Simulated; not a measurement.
# LuCaS2, r2SCAN: a self-consistent calculation at fixed positions

Program: an electronic-structure code (development build), plane waves with its own PAW datasets. The cell is a known structure type with other elements put in, at an estimated volume. It was generated, and needn't be a real material.

## Input

Lengths are in Å, energies in eV and positions fractional. Keys for the starting density, mixing and convergence are left out.

```yaml
crystal:
  lattice:
    - [4.013298, 0.0, 0.0]
    - [-2.006649, 3.475619, 0.0]
    - [0.0, -2.317076, 6.824813]
  atoms:
    - { symbol: Lu, position: [0.5, 0.0, 0.5] }
    - { symbol: Ca, position: [0.0, 0.0, 0.0] }
    - { symbol: S, position: [0.24146, 0.48292, 0.72438] }
    - { symbol: S, position: [0.75854, 0.51708, 0.27562] }
kpoints:
  mp_grid: { grid: [5, 6, 3], shift: [0.5, 0.0, 0.5] }
magnetization:
  spin_polarized: false
scf:
  occupations: { method: fermi_dirac }
  lower_state_search: "off"
hamiltonian:
  pseudopotentials: { kind: paw }
  xc: r2scan
basis:
  ecutwfc: 500
```

## Result

- Free energy: -18385.7296 eV per cell, -4596.4324 eV per atom (its zero depends on the PAW datasets)
- Energy extrapolated to zero smearing: -18385.7061 eV per cell
- Valence electrons: 47
- k-points at the start of the run: 46
- Spin: not polarised

Electrons near each atom are the smooth valence density's integral over a sphere (radii in Å: Lu 1.40, Ca 1.40, S 1.32). The spheres may overlap, only waves up to 11 Å⁻¹ are summed, and the values aren't ionic charges.

| Atom | Electrons |
|---|---|
| Lu 1 | 22.80 |
| Ca 2 | 8.38 |
| S 3 | 5.41 |
| S 4 | 5.41 |

Long-wave Fourier components of the smooth valence density, as its integral over the cell times exp(-iG·r), in electrons:

| h k l | d, Å | Re | Im |
|---|---|---|---|
| 0 0 1 | 6.825 | -15.9 | 0.00 |
| 0 1 -1 | 3.427 | -11.9 | 0.00 |
| 1 0 0 | 3.427 | -11.9 | 0.00 |
| 1 -1 0 | 3.427 | -11.9 | 0.00 |
| 0 0 2 | 3.412 | 18.3 | 0.00 |
| 1 0 -1 | 3.291 | 17.9 | 0.00 |
| 1 -1 1 | 3.291 | 17.9 | 0.00 |
| 0 1 0 | 3.291 | 17.9 | 0.00 |
| 0 1 -2 | 2.875 | 27.0 | 0.00 |
| 1 0 1 | 2.875 | 27.0 | 0.00 |
| 1 -1 -1 | 2.875 | 27.0 | 0.00 |
| 0 1 1 | 2.650 | -9.78 | 0.00 |
| 1 0 -2 | 2.650 | -9.78 | 0.00 |
| 1 -1 2 | 2.650 | -9.79 | 0.00 |

This state isn't known to be the ground state.
